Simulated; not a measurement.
# Ca2In4P4, PBE: a self-consistent calculation at fixed positions

Program: an electronic-structure code (development build), plane waves with its own PAW datasets. The cell matches entry 2017323 of the Crystallography Open Database, at 0.979 times its volume per atom.

## Input

Lengths are in Å, energies in eV and positions fractional. Keys for the starting density, mixing and convergence are left out.

```yaml
crystal:
  lattice:
    - [1.996661, 3.458315, 0.0]
    - [-1.996661, 3.458315, 0.0]
    - [0.0, 0.0, 17.283878]
  atoms:
    - { symbol: Ca, position: [0.0, 0.0, 0.5] }
    - { symbol: Ca, position: [0.0, 0.0, 0.0] }
    - { symbol: In, position: [0.6667, 0.6666, 0.32934] }
    - { symbol: In, position: [0.3334, 0.3333, 0.82934] }
    - { symbol: In, position: [0.6667, 0.6666, 0.17066] }
    - { symbol: In, position: [0.3333, 0.3333, 0.67066] }
    - { symbol: P, position: [0.3333, 0.3334, 0.39679] }
    - { symbol: P, position: [0.6666, 0.6667, 0.89679] }
    - { symbol: P, position: [0.3333, 0.3334, 0.10321] }
    - { symbol: P, position: [0.6667, 0.6667, 0.60321] }
kpoints:
  mp_grid: { grid: [5, 5, 1], shift: [0.0, 0.0, 0.0] }
magnetization:
  spin_polarized: false
scf:
  occupations: { method: fermi_dirac, width: 0.0746 }
  lower_state_search: "off"
hamiltonian:
  pseudopotentials: { kind: paw }
  xc: pbe
basis:
  ecutwfc: 420
```

## Result

- Free energy: -29053.7210 eV per cell, -2905.3721 eV per atom (its zero depends on the PAW datasets)
- Energy extrapolated to zero smearing: -29053.7204 eV per cell
- Valence electrons: 92
- k-points at the start of the run: 9
- Spin: not polarised

Electrons near each atom are the smooth valence density's integral over a sphere (radii in Å: Ca 1.40, In 1.40, P 1.39). The spheres may overlap, only waves up to 11 Å⁻¹ are summed, and the values aren't ionic charges.

| Atom | Electrons |
|---|---|
| Ca 1 | 8.48 |
| Ca 2 | 8.48 |
| In 3 | 11.55 |
| In 4 | 11.55 |
| In 5 | 11.55 |
| In 6 | 11.55 |
| P 7 | 4.62 |
| P 8 | 4.62 |
| P 9 | 4.62 |
| P 10 | 4.62 |

Long-wave Fourier components of the smooth valence density, as its integral over the cell times exp(-iG·r), in electrons:

| h k l | d, Å | Re | Im |
|---|---|---|---|
| 0 0 2 | 8.642 | -3.04 | 0.00 |
| 0 0 4 | 4.321 | -12.1 | 0.00 |
| 0 1 0 | 3.458 | -9.38 | 0.00 |
| 1 0 0 | 3.458 | -9.38 | 0.00 |
| 1 1 0 | 3.458 | -9.38 | 0.00 |
| 0 1 1 | 3.391 | 20.5 | 0.01 |
| 0 1 -1 | 3.391 | -20.5 | -0.01 |
| 1 0 1 | 3.391 | 20.5 | 0.00 |
| 1 0 -1 | 3.391 | -20.5 | 0.01 |
| 1 1 1 | 3.391 | -20.5 | 0.00 |
| 1 1 -1 | 3.391 | 20.5 | 0.01 |
| 0 1 2 | 3.211 | 19.4 | 0.00 |
| 0 1 -2 | 3.211 | 19.4 | 0.00 |
| 1 0 2 | 3.211 | 19.4 | -0.01 |

This state isn't known to be the ground state.
